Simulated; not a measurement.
# CoS4Mo2, PBE: a self-consistent calculation at fixed positions

Program: an electronic-structure code (development build), plane waves with its own PAW datasets. The cell is strained, with displaced atoms. It was generated, and needn't be a real material.

## Input

Lengths are in Å, energies in eV and positions fractional. Keys for the starting density, mixing and convergence are left out.

```yaml
crystal:
  lattice:
    - [0.007447, 3.35301, -0.017216]
    - [3.791437, -1.695229, 5.205973]
    - [2.904326, 0.033599, -5.18017]
  atoms:
    - { symbol: Co, position: [0.035908, 0.001261, 0.990007] }
    - { symbol: S, position: [0.380861, 0.719435, 0.029397] }
    - { symbol: S, position: [0.669119, 0.285993, 0.998211] }
    - { symbol: S, position: [0.092617, 0.19273, 0.437034] }
    - { symbol: S, position: [0.870828, 0.784933, 0.561799] }
    - { symbol: Mo, position: [0.231644, 0.511966, 0.294784] }
    - { symbol: Mo, position: [0.754336, 0.489037, 0.690939] }
kpoints:
  mp_grid: { grid: [6, 3, 4], shift: [0.0, 0.5, 0.0] }
magnetization:
  spin_polarized: false
scf:
  occupations: { method: fermi_dirac }
  lower_state_search: "off"
hamiltonian:
  pseudopotentials: { kind: paw }
  xc: pbe
basis:
  ecutwfc: 420
```

## Result

- Free energy: -18649.9165 eV per cell, -2664.2738 eV per atom (its zero depends on the PAW datasets)
- Energy extrapolated to zero smearing: -18649.8296 eV per cell
- Valence electrons: 69
- k-points at the start of the run: 38
- Spin: not polarised

Electrons near each atom are the smooth valence density's integral over a sphere (radii in Å: Co 1.39, S 1.32, Mo 1.40). The spheres may overlap, only waves up to 11 Å⁻¹ are summed, and the values aren't ionic charges.

| Atom | Electrons |
|---|---|
| Co 1 | 16.55 |
| S 2 | 5.43 |
| S 3 | 5.52 |
| S 4 | 5.38 |
| S 5 | 5.55 |
| Mo 6 | 12.82 |
| Mo 7 | 12.68 |

Long-wave Fourier components of the smooth valence density, as its integral over the cell times exp(-iG·r), in electrons:

| h k l | d, Å | Re | Im |
|---|---|---|---|
| 0 1 0 | 5.852 | -7.07 | 0.17 |
| 0 0 1 | 5.400 | 8.53 | -0.20 |
| 0 1 -1 | 5.187 | 19.0 | -1.48 |
| 0 1 1 | 3.337 | 15.3 | 0.81 |
| 1 -1 0 | 3.224 | 11.4 | -2.19 |
| 1 0 0 | 3.222 | 14.7 | -1.80 |
| 0 2 -1 | 3.187 | 10.5 | -0.35 |
| 0 1 -2 | 2.966 | 20.5 | -3.30 |
| 1 -1 1 | 2.933 | 21.5 | -0.02 |
| 0 2 0 | 2.926 | 18.6 | -0.74 |
| 1 0 -1 | 2.905 | 20.7 | -3.59 |
| 0 0 2 | 2.700 | 8.16 | -0.21 |
| 1 0 1 | 2.647 | -7.79 | -2.86 |
| 1 -1 -1 | 2.629 | -7.25 | -3.30 |

This state isn't known to be the ground state.
